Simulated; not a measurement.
# S4Pr2, PBE: a self-consistent calculation at fixed positions

Program: an electronic-structure code (development build), plane waves with its own PAW datasets. The cell is strained, with displaced atoms. It was generated, and needn't be a real material.

## Input

Lengths are in Å, energies in eV and positions fractional. Keys for the starting density, mixing and convergence are left out.

```yaml
crystal:
  lattice:
    - [-0.17445, 4.32542, 4.044975]
    - [3.939083, -0.064289, 3.934814]
    - [3.936961, 4.213137, -0.062166]
  atoms:
    - { symbol: S, position: [0.62869, 0.636651, 0.638853] }
    - { symbol: S, position: [0.126306, 0.630019, 0.635429] }
    - { symbol: S, position: [0.623456, 0.617059, 0.137585] }
    - { symbol: S, position: [0.624996, 0.084785, 0.651441] }
    - { symbol: Pr, position: [0.008633, 0.030252, 0.965968] }
    - { symbol: Pr, position: [0.236014, 0.266372, 0.250333] }
kpoints:
  mp_grid: { grid: [4, 4, 4], shift: [0.5, 0.0, 0.0] }
magnetization:
  spin_polarized: false
scf:
  occupations: { method: fermi_dirac }
  lower_state_search: "off"
hamiltonian:
  pseudopotentials: { kind: paw }
  xc: pbe
basis:
  ecutwfc: 420
```

## Result

- Free energy: -17478.3834 eV per cell, -2913.0639 eV per atom (its zero depends on the PAW datasets)
- Energy extrapolated to zero smearing: -17477.8925 eV per cell
- Valence electrons: 50
- k-points at the start of the run: 32
- Spin: not polarised

Electrons near each atom are the smooth valence density's integral over a sphere (radii in Å: S 1.32, Pr 1.40). The spheres may overlap, only waves up to 11 Å⁻¹ are summed, and the values aren't ionic charges.

| Atom | Electrons |
|---|---|
| S 1 | 5.09 |
| S 2 | 5.12 |
| S 3 | 5.08 |
| S 4 | 5.11 |
| Pr 5 | 10.38 |
| Pr 6 | 10.37 |

Long-wave Fourier components of the smooth valence density, as its integral over the cell times exp(-iG·r), in electrons:

| h k l | d, Å | Re | Im |
|---|---|---|---|
| 1 0 0 | 4.899 | 3.59 | -3.27 |
| 0 0 1 | 4.731 | 3.24 | -0.08 |
| 0 1 0 | 4.720 | 2.42 | -3.35 |
| 1 1 1 | 4.626 | 3.16 | 1.91 |
| 1 0 1 | 4.298 | -0.54 | 0.72 |
| 0 1 1 | 4.020 | -1.12 | 1.07 |
| 1 1 0 | 4.018 | -1.14 | -1.89 |
| 1 -1 0 | 3.000 | 11.1 | 2.44 |
| 2 1 1 | 2.950 | 10.9 | 0.93 |
| 0 1 -1 | 2.921 | 10.4 | -3.93 |
| 1 0 -1 | 2.904 | 10.3 | -0.79 |
| 1 1 2 | 2.876 | 10.4 | 1.17 |
| 1 2 1 | 2.783 | 9.86 | -2.14 |
| 2 0 1 | 2.609 | 6.90 | 7.28 |

This state isn't known to be the ground state.
